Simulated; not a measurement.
# Sr4Zn4As6, PBE: a self-consistent calculation at fixed positions

Program: an electronic-structure code (development build), plane waves with its own PAW datasets. The cell is disordered. It was generated, and needn't be a real material.

## Input

Lengths are in Å, energies in eV and positions fractional. Keys for the starting density, mixing and convergence are left out.

```yaml
crystal:
  lattice:
    - [7.01835, 0.95181, 0.284603]
    - [0.479465, 7.286766, -1.136038]
    - [-0.626765, 1.18099, 6.429158]
  atoms:
    - { symbol: Sr, position: [0.507629, 0.270137, 0.82155] }
    - { symbol: Sr, position: [0.393703, 0.787753, 0.665452] }
    - { symbol: Sr, position: [0.107495, 0.216374, 0.510981] }
    - { symbol: Sr, position: [0.415876, 0.923686, 0.163184] }
    - { symbol: Zn, position: [0.061312, 0.337621, 0.058652] }
    - { symbol: Zn, position: [0.658619, 0.517002, 0.419866] }
    - { symbol: Zn, position: [0.777718, 0.886944, 0.795547] }
    - { symbol: Zn, position: [0.811265, 0.675069, 0.131219] }
    - { symbol: As, position: [0.369202, 0.402751, 0.247002] }
    - { symbol: As, position: [0.784269, 0.927647, 0.407033] }
    - { symbol: As, position: [0.762046, 0.235181, 0.207844] }
    - { symbol: As, position: [0.990175, 0.949648, 0.097121] }
    - { symbol: As, position: [0.09674, 0.651564, 0.90113] }
    - { symbol: As, position: [0.808429, 0.513727, 0.783035] }
kpoints:
  mp_grid: { grid: [3, 3, 3], shift: [0.0, 0.0, 0.5] }
magnetization:
  spin_polarized: false
scf:
  occupations: { method: fermi_dirac }
  lower_state_search: "off"
hamiltonian:
  pseudopotentials: { kind: paw }
  xc: pbe
basis:
  ecutwfc: 420
```

## Result

- Free energy: -56590.5974 eV per cell, -4042.1855 eV per atom (its zero depends on the PAW datasets)
- Energy extrapolated to zero smearing: -56590.4857 eV per cell
- Valence electrons: 178
- k-points at the start of the run: 14
- Spin: not polarised

Electrons near each atom are the smooth valence density's integral over a sphere (radii in Å: Sr 1.40, Zn 1.40, As 1.40). The spheres may overlap, only waves up to 11 Å⁻¹ are summed, and the values aren't ionic charges.

| Atom | Electrons |
|---|---|
| Sr 1 | 8.10 |
| Sr 2 | 8.11 |
| Sr 3 | 8.10 |
| Sr 4 | 8.13 |
| Zn 5 | 11.30 |
| Zn 6 | 11.34 |
| Zn 7 | 11.37 |
| Zn 8 | 11.42 |
| As 9 | 13.99 |
| As 10 | 14.07 |
| As 11 | 14.16 |
| As 12 | 14.18 |
| As 13 | 14.19 |
| As 14 | 14.14 |

Long-wave Fourier components of the smooth valence density, as its integral over the cell times exp(-iG·r), in electrons:

| h k l | d, Å | Re | Im |
|---|---|---|---|
| 0 1 0 | 7.252 | -9.71 | 5.44 |
| 1 0 0 | 6.954 | 19.3 | 35.2 |
| 0 0 1 | 6.561 | 24.2 | -19.7 |
| 1 1 0 | 5.581 | -4.68 | 12.1 |
| 0 1 1 | 4.932 | -24.5 | -2.57 |
| 1 0 -1 | 4.859 | 22.1 | -9.14 |
| 0 1 -1 | 4.801 | 15.4 | 11.9 |
| 1 0 1 | 4.690 | 28.8 | -4.82 |
| 1 -1 0 | 4.599 | 17.4 | -2.51 |
| 1 1 -1 | 4.267 | -10.4 | 28.6 |
| 1 1 1 | 4.235 | -0.68 | 0.07 |
| 1 -1 -1 | 3.840 | -25.8 | 7.16 |
| 1 -1 1 | 3.696 | -3.22 | -28.8 |
| 0 2 0 | 3.626 | 4.70 | 25.6 |

This state isn't known to be the ground state.
